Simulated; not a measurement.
# Ba3In2O6, a composed functional: a self-consistent calculation at fixed positions

Program: an electronic-structure code (development build), plane waves with its own PAW datasets. The cell is strained, with displaced atoms. It was generated, and needn't be a real material.

## Input

Lengths are in Å, energies in eV and positions fractional. Keys for the starting density, mixing and convergence are left out.

```yaml
crystal:
  lattice:
    - [0.001554, 4.092418, 0.004864]
    - [4.083767, 0.001554, -0.001273]
    - [2.045961, 2.034379, -10.593214]
  atoms:
    - { symbol: Ba, position: [0.498526, 0.51821, 0.996859] }
    - { symbol: Ba, position: [0.330728, 0.292523, 0.362119] }
    - { symbol: Ba, position: [0.68913, 0.713393, 0.632984] }
    - { symbol: In, position: [0.106693, 0.101306, 0.787756] }
    - { symbol: In, position: [0.900074, 0.853797, 0.215481] }
    - { symbol: O, position: [0.593336, 0.097239, 0.821719] }
    - { symbol: O, position: [0.111874, 0.583335, 0.826463] }
    - { symbol: O, position: [0.401862, 0.880471, 0.187128] }
    - { symbol: O, position: [0.913106, 0.418285, 0.165177] }
    - { symbol: O, position: [0.181662, 0.209896, 0.592903] }
    - { symbol: O, position: [0.798019, 0.803642, 0.393648] }
kpoints:
  mp_grid: { grid: [5, 5, 2], shift: [0.0, 0.0, 0.0] }
magnetization:
  spin_polarized: false
scf:
  occupations: { method: fermi_dirac }
  lower_state_search: "off"
hamiltonian:
  pseudopotentials: { kind: paw }
  xc: { exchange: { rpw86: 0.11, pbe: 0.89 }, correlation: lda }
basis:
  ecutwfc: 420
```

## Result

- Free energy: -32839.5937 eV per cell, -2985.4176 eV per atom (its zero depends on the PAW datasets)
- Energy extrapolated to zero smearing: -32839.5936 eV per cell
- Valence electrons: 92
- k-points at the start of the run: 26
- Spin: not polarised

Electrons near each atom are the smooth valence density's integral over a sphere (radii in Å: Ba 1.40, In 1.40, O 0.95). The spheres may overlap, only waves up to 11 Å⁻¹ are summed, and the values aren't ionic charges.

| Atom | Electrons |
|---|---|
| Ba 1 | 7.46 |
| Ba 2 | 7.49 |
| Ba 3 | 7.46 |
| In 4 | 11.95 |
| In 5 | 12.25 |
| O 6 | 5.76 |
| O 7 | 5.76 |
| O 8 | 5.77 |
| O 9 | 5.77 |
| O 10 | 5.70 |
| O 11 | 5.77 |

Long-wave Fourier components of the smooth valence density, as its integral over the cell times exp(-iG·r), in electrons:

| h k l | d, Å | Re | Im |
|---|---|---|---|
| 0 0 1 | 10.595 | 3.62 | -0.49 |
| 0 0 2 | 5.298 | -23.8 | 0.98 |
| 1 0 0 | 4.020 | 8.29 | -0.64 |
| 1 0 1 | 4.016 | 7.75 | -0.48 |
| 0 1 1 | 4.010 | 7.81 | 2.74 |
| 0 1 0 | 4.010 | 7.05 | 2.99 |
| 1 0 -1 | 3.545 | -10.7 | -0.53 |
| 1 0 2 | 3.537 | -9.48 | -1.42 |
| 0 1 2 | 3.536 | -9.61 | -0.57 |
| 0 1 -1 | 3.534 | -15.8 | -0.56 |
| 0 0 3 | 3.532 | -15.4 | 1.30 |
| 1 0 -2 | 2.947 | -14.0 | 2.21 |
| 0 1 3 | 2.942 | -14.2 | -0.12 |
| 1 0 3 | 2.940 | -13.5 | 1.70 |

This state isn't known to be the ground state.
